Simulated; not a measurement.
# BeTe, r2SCAN: a self-consistent calculation at fixed positions

Program: an electronic-structure code (development build), plane waves with its own PAW datasets. The cell matches entry 9008838 of the Crystallography Open Database, at 0.986 times its volume per atom.

## Input

Lengths are in Å, energies in eV and positions fractional. Keys for the starting density, mixing and convergence are left out.

```yaml
crystal:
  lattice:
    - [0.0, 2.757327, 2.757327]
    - [2.757327, 0.0, 2.757327]
    - [2.757327, 2.757327, 0.0]
  atoms:
    - { symbol: Be, position: [0.0, 0.0, 0.0] }
    - { symbol: Te, position: [0.25, 0.25, 0.25] }
kpoints:
  mp_grid: { grid: [6, 6, 6], shift: [0.0, 0.0, 0.0] }
magnetization:
  spin_polarized: false
scf:
  occupations: { method: tetrahedron }
  lower_state_search: "off"
hamiltonian:
  pseudopotentials: { kind: paw }
  xc: r2scan
basis:
  ecutwfc: 500
```

## Result

- Free energy: -7089.0320 eV per cell, -3544.5160 eV per atom (its zero depends on the PAW datasets)
- Valence electrons: 18
- k-points at the start of the run: 16
- Spin: not polarised

Electrons near each atom are the smooth valence density's integral over a sphere (radii in Å: Be 1.31, Te 1.40). The spheres may overlap, only waves up to 11 Å⁻¹ are summed, and the values aren't ionic charges.

| Atom | Electrons |
|---|---|
| Be 1 | 2.06 |
| Te 2 | 14.37 |

Long-wave Fourier components of the smooth valence density, as its integral over the cell times exp(-iG·r), in electrons:

| h k l | d, Å | Re | Im |
|---|---|---|---|
| 0 0 1 | 3.184 | 0.66 | -9.92 |
| 0 1 0 | 3.184 | 0.66 | -9.92 |
| 1 0 0 | 3.184 | 0.66 | -9.92 |
| 1 1 1 | 3.184 | 0.66 | 9.92 |
| 0 1 1 | 2.757 | -8.29 | 0.00 |
| 1 0 1 | 2.757 | -8.29 | 0.00 |
| 1 1 0 | 2.757 | -8.29 | 0.00 |
| 1 2 1 | 1.950 | 5.76 | 0.00 |
| 2 1 1 | 1.950 | 5.76 | 0.00 |
| 0 1 -1 | 1.950 | 5.76 | 0.00 |
| 1 0 -1 | 1.950 | 5.76 | 0.00 |
| 1 1 2 | 1.950 | 5.76 | 0.00 |
| 1 -1 0 | 1.950 | 5.76 | 0.00 |
| 0 1 2 | 1.663 | -0.11 | 4.49 |

This state isn't known to be the ground state.
